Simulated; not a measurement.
# Sn2As4Zn2, a composed functional: a self-consistent calculation at fixed positions

Program: an electronic-structure code (development build), plane waves with its own PAW datasets. The cell is strained, with displaced atoms. It was generated, and needn't be a real material.

## Input

Lengths are in Å, energies in eV and positions fractional. Keys for the starting density, mixing and convergence are left out.

```yaml
crystal:
  lattice:
    - [-0.060379, 5.837063, -0.065224]
    - [5.832459, -0.060379, 0.03429]
    - [2.85175, 2.953566, -5.874109]
  atoms:
    - { symbol: Sn, position: [0.46544, 0.512534, 0.995273] }
    - { symbol: Sn, position: [0.304968, 0.783632, 0.477373] }
    - { symbol: As, position: [0.365541, 0.362118, 0.782336] }
    - { symbol: As, position: [0.637427, 0.137714, 0.253137] }
    - { symbol: As, position: [0.881159, 0.902705, 0.698957] }
    - { symbol: As, position: [0.093815, 0.63787, 0.284606] }
    - { symbol: Zn, position: [0.989182, 0.990277, 0.002855] }
    - { symbol: Zn, position: [0.732723, 0.23053, 0.524406] }
kpoints:
  mp_grid: { grid: [2, 2, 2], shift: [0, 0, 0] }
magnetization:
  spin_polarized: false
scf:
  occupations: { method: fermi_dirac }
hamiltonian:
  pseudopotentials: { kind: paw }
  xc:
    exchange: hjs_pbesol
    correlation: pbesol
    exx: { coeff: 0.305, omega: 0.198 }
basis:
  ecutwfc: 420
```

## Result

The hybrid ran on the mesh above. Its free energy and density were then corrected to a 4×4×3 mesh, by adding the change that a PBEsol run showed between the two meshes.

- Free energy: -37864.4439 eV per cell, -4733.0555 eV per atom (its zero depends on the PAW datasets)
- Valence electrons: 112
- k-points at the start of the run: 8
- Spin: not polarised

Electrons near each atom are the smooth valence density's integral over a sphere (radii in Å: Sn 1.40, As 1.40, Zn 1.40). The spheres may overlap, only waves up to 11 Å⁻¹ are summed, and the values aren't ionic charges.

| Atom | Electrons |
|---|---|
| Sn 1 | 12.38 |
| Sn 2 | 12.47 |
| As 3 | 14.34 |
| As 4 | 14.33 |
| As 5 | 14.19 |
| As 6 | 14.15 |
| Zn 7 | 11.18 |
| Zn 8 | 11.43 |

Long-wave Fourier components of the smooth valence density, as its integral over the cell times exp(-iG·r), in electrons:

| h k l | d, Å | Re | Im |
|---|---|---|---|
| 0 0 1 | 5.857 | -4.40 | -0.47 |
| 1 0 1 | 5.270 | -1.69 | -6.46 |
| 0 1 0 | 5.244 | 5.06 | -0.28 |
| 0 1 1 | 5.197 | -2.25 | -4.41 |
| 1 0 0 | 5.178 | -2.20 | -0.14 |
| 1 -1 0 | 4.168 | 0.01 | 2.62 |
| 1 1 1 | 4.083 | 0.54 | 2.18 |
| 1 -1 1 | 3.435 | 32.7 | 43.8 |
| 1 1 2 | 3.361 | 31.1 | -41.7 |
| 1 -1 -1 | 3.358 | 40.2 | -40.3 |
| 1 1 0 | 3.338 | 35.0 | 42.3 |
| 1 0 2 | 3.279 | 10.4 | -7.32 |
| 0 1 -1 | 3.262 | -9.95 | -4.38 |
| 0 1 2 | 3.228 | 0.44 | -6.84 |

This state isn't known to be the ground state.
